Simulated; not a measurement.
# Cd2Cl2O2H2, a composed functional: a self-consistent calculation at fixed positions

Program: an electronic-structure code (development build), plane waves with its own PAW datasets. The cell is strained, with displaced atoms. It was generated, and needn't be a real material.

## Input

Lengths are in Å, energies in eV and positions fractional. Keys for the starting density, mixing and convergence are left out.

```yaml
crystal:
  lattice:
    - [1.862285, 3.269805, 0.044368]
    - [-1.867475, 3.272802, 0.002]
    - [0.118886, 0.075119, 10.63881]
  atoms:
    - { symbol: Cd, position: [0.363604, 0.337619, 0.017971] }
    - { symbol: Cd, position: [0.652128, 0.677623, 0.505207] }
    - { symbol: Cl, position: [0.33558, 0.333592, 0.3349] }
    - { symbol: Cl, position: [0.708545, 0.641853, 0.848445] }
    - { symbol: O, position: [0.026576, 0.987646, 0.100721] }
    - { symbol: O, position: [0.021961, 0.996169, 0.59371] }
    - { symbol: H, position: [0.028545, 0.985302, 0.98462] }
    - { symbol: H, position: [0.020312, 0.985458, 0.504107] }
kpoints:
  mp_grid: { grid: [6, 6, 2], shift: [0.5, 0.0, 0.0] }
magnetization:
  spin_polarized: false
scf:
  occupations: { method: fermi_dirac }
  lower_state_search: "off"
hamiltonian:
  pseudopotentials: { kind: paw }
  xc: { exchange: r2scan, correlation: pbe }
basis:
  ecutwfc: 500
```

## Result

- Free energy: -19873.8343 eV per cell, -2484.2293 eV per atom (its zero depends on the PAW datasets)
- Energy extrapolated to zero smearing: -19873.8343 eV per cell
- Valence electrons: 68
- k-points at the start of the run: 36
- Spin: not polarised

Electrons near each atom are the smooth valence density's integral over a sphere (radii in Å: Cd 1.40, Cl 1.28, O 0.95, H 0.66). The spheres may overlap, only waves up to 11 Å⁻¹ are summed, and the values aren't ionic charges.

| Atom | Electrons |
|---|---|
| Cd 1 | 18.55 |
| Cd 2 | 18.53 |
| Cl 3 | 6.19 |
| Cl 4 | 6.21 |
| O 5 | 5.59 |
| O 6 | 5.81 |
| H 7 | 0.66 |
| H 8 | 1.15 |

Long-wave Fourier components of the smooth valence density, as its integral over the cell times exp(-iG·r), in electrons:

| h k l | d, Å | Re | Im |
|---|---|---|---|
| 0 0 1 | 10.636 | 0.23 | -1.93 |
| 0 0 2 | 5.318 | 34.5 | -4.94 |
| 0 0 3 | 3.545 | -1.19 | -1.99 |
| 1 1 0 | 3.271 | -4.75 | 0.30 |
| 0 1 0 | 3.242 | -7.42 | 0.90 |
| 1 0 0 | 3.237 | -9.90 | -0.33 |
| 1 1 1 | 3.139 | 9.15 | 21.8 |
| 1 0 1 | 3.120 | -8.03 | -16.4 |
| 1 1 -1 | 3.114 | -5.11 | 21.8 |
| 0 1 -1 | 3.112 | 4.94 | -20.7 |
| 0 1 1 | 3.091 | -8.25 | -20.1 |
| 1 0 -1 | 3.074 | 6.33 | -19.4 |
| 1 1 2 | 2.804 | -3.50 | -10.0 |
| 1 0 2 | 2.798 | -13.9 | -7.05 |

This state isn't known to be the ground state.
